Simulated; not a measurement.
# Al8V4Cl4, r2SCAN: a self-consistent calculation at fixed positions

Program: an electronic-structure code (development build), plane waves with its own PAW datasets. The cell is a known structure type with other elements put in, at an estimated volume. It was generated, and needn't be a real material.

## Input

Lengths are in Å, energies in eV and positions fractional. Keys for the starting density, mixing and convergence are left out.

```yaml
crystal:
  lattice:
    - [7.045256, 0.0, 0.0]
    - [0.0, 4.23642444, 0.0]
    - [-2.2163242, 0.0, 9.28747973]
  atoms:
    - { symbol: Al, position: [0.9371, 0.2795, 0.3587] }
    - { symbol: Al, position: [0.5629, 0.7795, 0.1413] }
    - { symbol: Al, position: [0.0629, 0.7205, 0.6413] }
    - { symbol: Al, position: [0.4371, 0.2205, 0.8587] }
    - { symbol: V, position: [0.0794, 0.6403, 0.2489] }
    - { symbol: V, position: [0.4206, 0.1403, 0.2511] }
    - { symbol: V, position: [0.9206, 0.3597, 0.7511] }
    - { symbol: V, position: [0.5794, 0.8597, 0.7489] }
    - { symbol: Al, position: [0.6328, 0.498, 0.3652] }
    - { symbol: Al, position: [0.8672, 0.998, 0.1348] }
    - { symbol: Al, position: [0.3672, 0.502, 0.6348] }
    - { symbol: Al, position: [0.1328, 0.002, 0.8652] }
    - { symbol: Cl, position: [0.2111, 0.3912, 0.1185] }
    - { symbol: Cl, position: [0.2889, 0.8912, 0.3815] }
    - { symbol: Cl, position: [0.7889, 0.6088, 0.8815] }
    - { symbol: Cl, position: [0.7111, 0.1088, 0.6185] }
kpoints:
  mp_grid: { grid: [3, 4, 2], shift: [0.0, 0.5, 0.5] }
magnetization:
  spin_polarized: false
scf:
  occupations: { method: fermi_dirac }
  lower_state_search: "off"
hamiltonian:
  pseudopotentials: { kind: paw }
  xc: r2scan
basis:
  ecutwfc: 500
```

## Result

- Free energy: -20308.5321 eV per cell, -1269.2833 eV per atom (its zero depends on the PAW datasets)
- Energy extrapolated to zero smearing: -20308.2865 eV per cell
- Valence electrons: 104
- k-points at the start of the run: 6
- Spin: not polarised

Electrons near each atom are the smooth valence density's integral over a sphere (radii in Å: Al 1.40, V 1.40, Cl 1.28). The spheres may overlap, only waves up to 11 Å⁻¹ are summed, and the values aren't ionic charges.

| Atom | Electrons |
|---|---|
| Al 1 | 2.36 |
| Al 2 | 2.36 |
| Al 3 | 2.36 |
| Al 4 | 2.36 |
| V 5 | 13.27 |
| V 6 | 13.27 |
| V 7 | 13.27 |
| V 8 | 13.27 |
| Al 9 | 2.35 |
| Al 10 | 2.35 |
| Al 11 | 2.35 |
| Al 12 | 2.35 |
| Cl 13 | 6.73 |
| Cl 14 | 6.73 |
| Cl 15 | 6.73 |
| Cl 16 | 6.73 |

Long-wave Fourier components of the smooth valence density, as its integral over the cell times exp(-iG·r), in electrons:

| h k l | d, Å | Re | Im |
|---|---|---|---|
| 1 0 -1 | 6.251 | 33.8 | 0.00 |
| 1 0 1 | 4.989 | -25.9 | 0.00 |
| 0 0 2 | 4.644 | -43.4 | 0.00 |
| 0 1 1 | 3.854 | -6.92 | 0.00 |
| 0 1 -1 | 3.854 | -6.92 | 0.00 |
| 1 1 0 | 3.603 | -22.7 | 0.00 |
| 1 -1 0 | 3.603 | -22.7 | 0.00 |
| 1 1 -1 | 3.507 | -29.5 | 0.00 |
| 1 -1 -1 | 3.507 | 29.5 | 0.00 |
| 2 0 0 | 3.426 | 7.70 | 0.00 |
| 1 1 1 | 3.229 | 13.1 | 0.00 |
| 1 -1 1 | 3.229 | -13.1 | 0.00 |
| 0 1 2 | 3.130 | -6.18 | 0.00 |
| 0 1 -2 | 3.130 | 6.18 | 0.00 |

This state isn't known to be the ground state.
